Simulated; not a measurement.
# Ba2MnTeO6, a composed functional: a self-consistent calculation at fixed positions

Program: an electronic-structure code (development build), plane waves with its own PAW datasets. The cell is a slab in vacuum. It was generated, and needn't be a real material.

## Input

Lengths are in Å, energies in eV and positions fractional. Keys for the starting density, mixing and convergence are left out.

```yaml
crystal:
  lattice:
    - [5.763182, 0.0, 0.0]
    - [2.990634, 4.986696, 0.0]
    - [0.0, 0.0, 20.5407862]
  atoms:
    - { symbol: Ba, position: [0.321873, 0.287338, 0.42055192] }
    - { symbol: Ba, position: [0.95332, 0.915627, 0.52985238] }
    - { symbol: Mn, position: [0.31421, 0.279108, 0.58618916] }
    - { symbol: Te, position: [0.579848, 0.622241, 0.46472123] }
    - { symbol: O, position: [0.764505, 0.808734, 0.41381084] }
    - { symbol: O, position: [0.753544, 0.366765, 0.41868838] }
    - { symbol: O, position: [0.4444, 0.464153, 0.51340217] }
    - { symbol: O, position: [0.520417, 0.900965, 0.52246204] }
    - { symbol: O, position: [0.886952, 0.535726, 0.52979792] }
    - { symbol: O, position: [0.325927, 0.764763, 0.41857436] }
kpoints:
  mp_grid: { grid: [4, 4, 1], shift: [0.0, 0.5, 0.0] }
magnetization:
  spin_polarized: false
scf:
  occupations: { method: fermi_dirac }
  lower_state_search: "off"
hamiltonian:
  pseudopotentials: { kind: paw }
  xc: { exchange: r2scan, correlation: pbe }
efield:
  axis: 3
  dipole_correction: true
basis:
  ecutwfc: 500
```

## Result

- Free energy: -26227.9839 eV per cell, -2622.7984 eV per atom (its zero depends on the PAW datasets)
- Energy extrapolated to zero smearing: -26227.8540 eV per cell
- Valence electrons: 87
- k-points at the start of the run: 8
- Spin: not polarised

Electrons near each atom are the smooth valence density's integral over a sphere (radii in Å: Ba 1.40, Mn 1.40, Te 1.40, O 0.95). The spheres may overlap, only waves up to 11 Å⁻¹ are summed, and the values aren't ionic charges.

| Atom | Electrons |
|---|---|
| Ba 1 | 7.41 |
| Ba 2 | 7.42 |
| Mn 3 | 13.87 |
| Te 4 | 17.42 |
| O 5 | 5.58 |
| O 6 | 6.08 |
| O 7 | 5.93 |
| O 8 | 5.77 |
| O 9 | 5.66 |
| O 10 | 6.14 |

Long-wave Fourier components of the smooth valence density, as the integral over the cell of the density times exp(-iG·r), in electrons:

| h k l | d, Å | Re | Im |
|---|---|---|---|
| 0 0 1 | 20.541 | -79.5 | -5.26 |
| 0 0 2 | 10.270 | 59.5 | 8.70 |
| 0 0 3 | 6.847 | -33.4 | -9.13 |
| 0 0 4 | 5.135 | 8.69 | 6.50 |
| 1 1 0 | 5.037 | -8.99 | -2.73 |
| 0 1 0 | 4.987 | -14.8 | 3.01 |
| 1 0 0 | 4.942 | -20.9 | -0.91 |
| 1 1 1 | 4.892 | 0.67 | -2.75 |
| 1 1 -1 | 4.892 | 13.9 | 9.64 |
| 0 1 1 | 4.846 | 21.6 | -2.21 |
| 0 1 -1 | 4.846 | 6.20 | -6.27 |
| 1 0 1 | 4.805 | 26.2 | 2.27 |
| 1 0 -1 | 4.805 | 12.4 | -2.89 |
| 1 1 2 | 4.522 | 8.88 | 5.64 |

This state isn't known to be the ground state. Spin polarisation was switched off, and a magnetic state may lie much lower.
